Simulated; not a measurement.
# Cr4V2C4, PBE: a self-consistent calculation at fixed positions

Program: an electronic-structure code (development build), plane waves with its own PAW datasets. The cell is a slab in vacuum. It was generated, and needn't be a real material.

## Input

Lengths are in Å, energies in eV and positions fractional. Keys for the starting density, mixing and convergence are left out.

```yaml
crystal:
  lattice:
    - [7.543526, 0.0, 0.0]
    - [0.512826, 4.840329, 0.0]
    - [0.0, 0.0, 13.958236]
  atoms:
    - { symbol: Cr, position: [0.813284, 0.642466, 0.169105] }
    - { symbol: Cr, position: [0.340264, 0.172483, 0.123574] }
    - { symbol: Cr, position: [0.017541, 0.270661, 0.063232] }
    - { symbol: Cr, position: [0.505512, 0.61417, 0.105126] }
    - { symbol: V, position: [0.670414, 0.130455, 0.089355] }
    - { symbol: V, position: [0.163545, 0.683579, 0.140073] }
    - { symbol: C, position: [0.706102, 0.491957, 0.02312] }
    - { symbol: C, position: [0.215361, 0.540694, 0.014842] }
    - { symbol: C, position: [0.900127, 0.955576, 0.118182] }
    - { symbol: C, position: [0.461785, 0.010955, 0.009506] }
kpoints:
  mp_grid: { grid: [3, 4, 1], shift: [0.0, 0.0, 0.0] }
magnetization:
  spin_polarized: false
scf:
  occupations: { method: fermi_dirac }
  lower_state_search: "off"
hamiltonian:
  pseudopotentials: { kind: paw }
  xc: pbe
basis:
  ecutwfc: 420
```

## Result

- Free energy: -20322.1210 eV per cell, -2032.2121 eV per atom (its zero depends on the PAW datasets)
- Energy extrapolated to zero smearing: -20321.9028 eV per cell
- Valence electrons: 98
- k-points at the start of the run: 7
- Spin: not polarised

Electrons near each atom are the smooth valence density's integral over a sphere (radii in Å: Cr 1.40, V 1.40, C 1.06). The spheres may overlap, only waves up to 11 Å⁻¹ are summed, and the values aren't ionic charges.

| Atom | Electrons |
|---|---|
| Cr 1 | 13.50 |
| Cr 2 | 13.48 |
| Cr 3 | 13.34 |
| Cr 4 | 13.56 |
| V 5 | 12.72 |
| V 6 | 12.35 |
| C 7 | 3.51 |
| C 8 | 3.45 |
| C 9 | 3.90 |
| C 10 | 3.44 |

Long-wave Fourier components of the smooth valence density, as its integral over the cell times exp(-iG·r), in electrons:

| h k l | d, Å | Re | Im |
|---|---|---|---|
| 0 0 1 | 13.958 | 73.2 | -55.4 |
| 1 0 0 | 7.502 | -2.56 | 1.47 |
| 0 0 2 | 6.979 | 19.5 | -73.2 |
| 1 0 1 | 6.608 | -1.56 | 0.14 |
| 1 0 -1 | 6.608 | -5.07 | -0.05 |
| 1 0 2 | 5.110 | -3.11 | 0.76 |
| 1 0 -2 | 5.110 | -4.05 | -4.08 |
| 0 1 0 | 4.840 | -9.29 | -1.88 |
| 0 0 3 | 4.653 | -23.5 | -50.4 |
| 0 1 1 | 4.573 | -0.74 | -0.34 |
| 0 1 -1 | 4.573 | -10.2 | -12.9 |
| 1 1 0 | 4.278 | -7.39 | -0.58 |
| 1 1 1 | 4.090 | -1.40 | 3.71 |
| 1 1 -1 | 4.090 | -5.31 | -7.53 |

This state isn't known to be the ground state.
